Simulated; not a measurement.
# C3SiOH8, r2SCAN: a self-consistent calculation at fixed positions

Program: an electronic-structure code (development build), plane waves with its own PAW datasets. The system is an isolated atom, molecule or cluster in a periodic box.

## Input

Lengths are in Å, energies in eV and positions fractional. Keys for the starting density, mixing and convergence are left out.

```yaml
crystal:
  lattice:
    - [14.429065, 0.0, 0.0]
    - [0.0, 13.076255, 0.0]
    - [0.0, 0.0, 11.48337]
  atoms:
    - { symbol: C, position: [0.630876548, 0.535006842, 0.40902712] }
    - { symbol: C, position: [0.574567322, 0.592645637, 0.474072672] }
    - { symbol: Si, position: [0.456587151, 0.545757226, 0.511663117] }
    - { symbol: O, position: [0.416788294, 0.459432039, 0.406849174] }
    - { symbol: C, position: [0.360489745, 0.38561323, 0.4664074] }
    - { symbol: H, position: [0.608066899, 0.458808948, 0.378876134] }
    - { symbol: H, position: [0.69847146, 0.55974109, 0.389285754] }
    - { symbol: H, position: [0.600404849, 0.667276694, 0.494116997] }
    - { symbol: H, position: [0.399877389, 0.635996177, 0.522382714] }
    - { symbol: H, position: [0.458246733, 0.503590779, 0.621123866] }
    - { symbol: H, position: [0.400373936, 0.346182579, 0.533394066] }
    - { symbol: H, position: [0.335155699, 0.332723306, 0.402961501] }
    - { symbol: H, position: [0.30152854, 0.422620187, 0.508040048] }
kpoints:
  mp_grid: { grid: [1, 1, 1], shift: [0.0, 0.0, 0.0] }
magnetization:
  spin_polarized: false
scf:
  occupations: { method: fermi_dirac }
  lower_state_search: "off"
hamiltonian:
  pseudopotentials: { kind: paw }
  xc: r2scan
basis:
  ecutwfc: 500
```

## Result

- Free energy: -2089.8827 eV per cell, -160.7602 eV per atom (its zero depends on the PAW datasets)
- Energy extrapolated to zero smearing: -2089.8827 eV per cell
- Valence electrons: 30
- k-points at the start of the run: 1
- Spin: not polarised

Electrons near each atom are the smooth valence density's integral over a sphere (radii in Å: C 1.06, Si 1.40, O 0.95, H 0.66). The spheres may overlap, only waves up to 11 Å⁻¹ are summed, and the values aren't ionic charges.

| Atom | Electrons |
|---|---|
| C 1 | 4.58 |
| C 2 | 4.53 |
| Si 3 | 4.68 |
| O 4 | 5.89 |
| C 5 | 4.76 |
| H 6 | 0.86 |
| H 7 | 0.92 |
| H 8 | 0.90 |
| H 9 | 0.77 |
| H 10 | 0.81 |
| H 11 | 0.89 |
| H 12 | 0.91 |
| H 13 | 0.90 |

Long-wave Fourier components of the smooth valence density, as its integral over the cell times exp(-iG·r), in electrons:

| h k l | d, Å | Re | Im |
|---|---|---|---|
| 1 0 0 | 14.429 | -22.7 | -3.42 |
| 0 1 0 | 13.076 | -25.2 | -0.35 |
| 0 0 1 | 11.483 | -26.1 | -7.38 |
| 1 1 0 | 9.689 | 13.5 | 1.69 |
| 1 -1 0 | 9.689 | 24.9 | 2.76 |
| 1 0 1 | 8.985 | 20.2 | 8.46 |
| 1 0 -1 | 8.985 | 19.2 | -1.82 |
| 0 1 1 | 8.629 | 20.8 | 6.71 |
| 0 1 -1 | 8.629 | 22.6 | -6.43 |
| 1 1 1 | 7.405 | -11.4 | -4.45 |
| 1 1 -1 | 7.405 | -11.5 | 1.35 |
| 1 -1 1 | 7.405 | -23.0 | -9.28 |
| 1 -1 -1 | 7.405 | -20.2 | 3.44 |
| 2 0 0 | 7.215 | 6.83 | 4.87 |

This state isn't known to be the ground state.
